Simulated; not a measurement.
# S4Sb4I4, r2SCAN: a self-consistent calculation at fixed positions

Program: an electronic-structure code (development build), plane waves with its own PAW datasets. The cell is strained, with displaced atoms. It was generated, and needn't be a real material.

## Input

Lengths are in Å, energies in eV and positions fractional. Keys for the starting density, mixing and convergence are left out.

```yaml
crystal:
  lattice:
    - [8.412217, 0.0008, 0.000896]
    - [0.000952, 10.006579, 0.00106]
    - [0.000439, 0.000436, 4.121746]
  atoms:
    - { symbol: S, position: [0.828446, 0.076986, 0.259533] }
    - { symbol: S, position: [0.194998, 0.959328, 0.765589] }
    - { symbol: S, position: [0.345245, 0.442328, 0.225121] }
    - { symbol: S, position: [0.655309, 0.557253, 0.706317] }
    - { symbol: Sb, position: [0.119403, 0.120494, 0.251972] }
    - { symbol: Sb, position: [0.871835, 0.869933, 0.811844] }
    - { symbol: Sb, position: [0.62356, 0.36364, 0.256729] }
    - { symbol: Sb, position: [0.364722, 0.623757, 0.76623] }
    - { symbol: I, position: [0.527687, 0.818855, 0.265102] }
    - { symbol: I, position: [0.478052, 0.167453, 0.751553] }
    - { symbol: I, position: [0.019422, 0.6845, 0.221777] }
    - { symbol: I, position: [0.976044, 0.328284, 0.778414] }
kpoints:
  mp_grid: { grid: [2, 2, 5], shift: [0.0, 0.0, 0.5] }
magnetization:
  spin_polarized: false
scf:
  occupations: { method: fermi_dirac, width: 0.0287 }
  lower_state_search: "off"
hamiltonian:
  pseudopotentials: { kind: paw }
  xc: r2scan
basis:
  ecutwfc: 500
```

## Result

- Free energy: -59734.6463 eV per cell, -4977.8872 eV per atom (its zero depends on the PAW datasets)
- Energy extrapolated to zero smearing: -59734.6463 eV per cell
- Valence electrons: 152
- k-points at the start of the run: 12
- Spin: not polarised

Electrons near each atom are the smooth valence density's integral over a sphere (radii in Å: S 1.32, Sb 1.40, I 1.40). The spheres may overlap, only waves up to 11 Å⁻¹ are summed, and the values aren't ionic charges.

| Atom | Electrons |
|---|---|
| S 1 | 5.21 |
| S 2 | 5.19 |
| S 3 | 5.29 |
| S 4 | 5.23 |
| Sb 5 | 12.88 |
| Sb 6 | 12.77 |
| Sb 7 | 12.85 |
| Sb 8 | 12.84 |
| I 9 | 15.07 |
| I 10 | 15.08 |
| I 11 | 15.10 |
| I 12 | 15.09 |

Long-wave Fourier components of the smooth valence density, as the integral over the cell of the density times exp(-iG·r), in electrons:

| h k l | d, Å | Re | Im |
|---|---|---|---|
| 0 1 0 | 10.007 | 1.19 | -0.23 |
| 1 0 0 | 8.412 | -0.89 | 0.56 |
| 1 1 0 | 6.440 | 8.32 | 0.33 |
| 1 -1 0 | 6.439 | 7.07 | -0.34 |
| 0 2 0 | 5.003 | -21.5 | -1.57 |
| 1 2 0 | 4.301 | -29.4 | -3.15 |
| 1 -2 0 | 4.300 | 27.0 | -4.66 |
| 2 0 0 | 4.206 | 39.7 | 0.50 |
| 0 0 1 | 4.122 | 7.70 | -0.86 |
| 2 1 0 | 3.878 | -13.5 | -2.02 |
| 2 -1 0 | 3.877 | 12.5 | -0.27 |
| 0 1 1 | 3.811 | 8.88 | 1.47 |
| 0 1 -1 | 3.811 | -8.19 | 3.61 |
| 1 0 1 | 3.702 | 9.77 | -0.97 |

This state isn't known to be the ground state.
